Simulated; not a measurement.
# RuSe4GaCu2, a composed functional: a self-consistent calculation at fixed positions

Program: an electronic-structure code (development build), plane waves with its own PAW datasets. The cell is a known structure type with other elements put in, then strained and with its atoms displaced. It was generated, and needn't be a real material.

## Input

Lengths are in Å, energies in eV and positions fractional. Keys for the starting density, mixing and convergence are left out.

```yaml
crystal:
  lattice:
    - [-0.047511, 5.493886, -0.14069]
    - [5.605347, -0.047511, 0.102961]
    - [2.676144, 2.863622, -5.601032]
  atoms:
    - { symbol: Ru, position: [0.956464, 0.994146, 0.028482] }
    - { symbol: Se, position: [0.346343, 0.371052, 0.753511] }
    - { symbol: Se, position: [0.605191, 0.106761, 0.280221] }
    - { symbol: Se, position: [0.913219, 0.911945, 0.737573] }
    - { symbol: Se, position: [0.105545, 0.634679, 0.273488] }
    - { symbol: Ga, position: [0.471676, 0.493034, 0.017658] }
    - { symbol: Cu, position: [0.762246, 0.253694, 0.479822] }
    - { symbol: Cu, position: [0.260175, 0.737432, 0.500268] }
kpoints:
  mp_grid: { grid: [4, 4, 3], shift: [0.5, 0.5, 0.5] }
magnetization:
  spin_polarized: false
scf:
  occupations: { method: methfessel_paxton, width: 0.099 }
  lower_state_search: "off"
hamiltonian:
  pseudopotentials: { kind: paw }
  xc: { exchange: { rpw86: 0.18, slater: 0.82 }, correlation: pbesol }
basis:
  ecutwfc: 420
```

## Result

- Free energy: -44083.9227 eV per cell, -5510.4903 eV per atom (its zero depends on the PAW datasets)
- Energy extrapolated to zero smearing: -44083.9216 eV per cell
- Valence electrons: 131
- k-points at the start of the run: 24
- Spin: not polarised

Electrons near each atom are the smooth valence density's integral over a sphere (radii in Å: Ru 1.40, Se 1.40, Ga 1.40, Cu 1.40). The spheres may overlap, only waves up to 11 Å⁻¹ are summed, and the values aren't ionic charges.

| Atom | Electrons |
|---|---|
| Ru 1 | 15.31 |
| Se 2 | 15.09 |
| Se 3 | 15.38 |
| Se 4 | 15.13 |
| Se 5 | 15.20 |
| Ga 6 | 11.96 |
| Cu 7 | 18.71 |
| Cu 8 | 18.86 |

Long-wave Fourier components of the smooth valence density, as its integral over the cell times exp(-iG·r), in electrons:

| h k l | d, Å | Re | Im |
|---|---|---|---|
| 0 0 1 | 5.574 | -15.4 | -5.47 |
| 0 1 0 | 5.080 | 4.19 | -1.04 |
| 1 0 1 | 5.025 | 7.44 | 3.16 |
| 0 1 1 | 4.934 | 4.20 | -1.19 |
| 1 0 0 | 4.829 | 5.76 | -2.58 |
| 1 -1 0 | 3.951 | -10.5 | 6.73 |
| 1 1 1 | 3.890 | -9.30 | 4.06 |
| 1 -1 1 | 3.322 | 49.4 | 45.5 |
| 1 1 2 | 3.206 | 43.3 | -42.0 |
| 1 1 0 | 3.174 | 47.8 | 46.9 |
| 1 0 2 | 3.151 | -5.43 | 0.59 |
| 0 1 -1 | 3.150 | -1.09 | -0.49 |
| 1 -1 -1 | 3.134 | 54.1 | -41.9 |
| 0 1 2 | 3.046 | 1.27 | -1.12 |

This state isn't known to be the ground state.
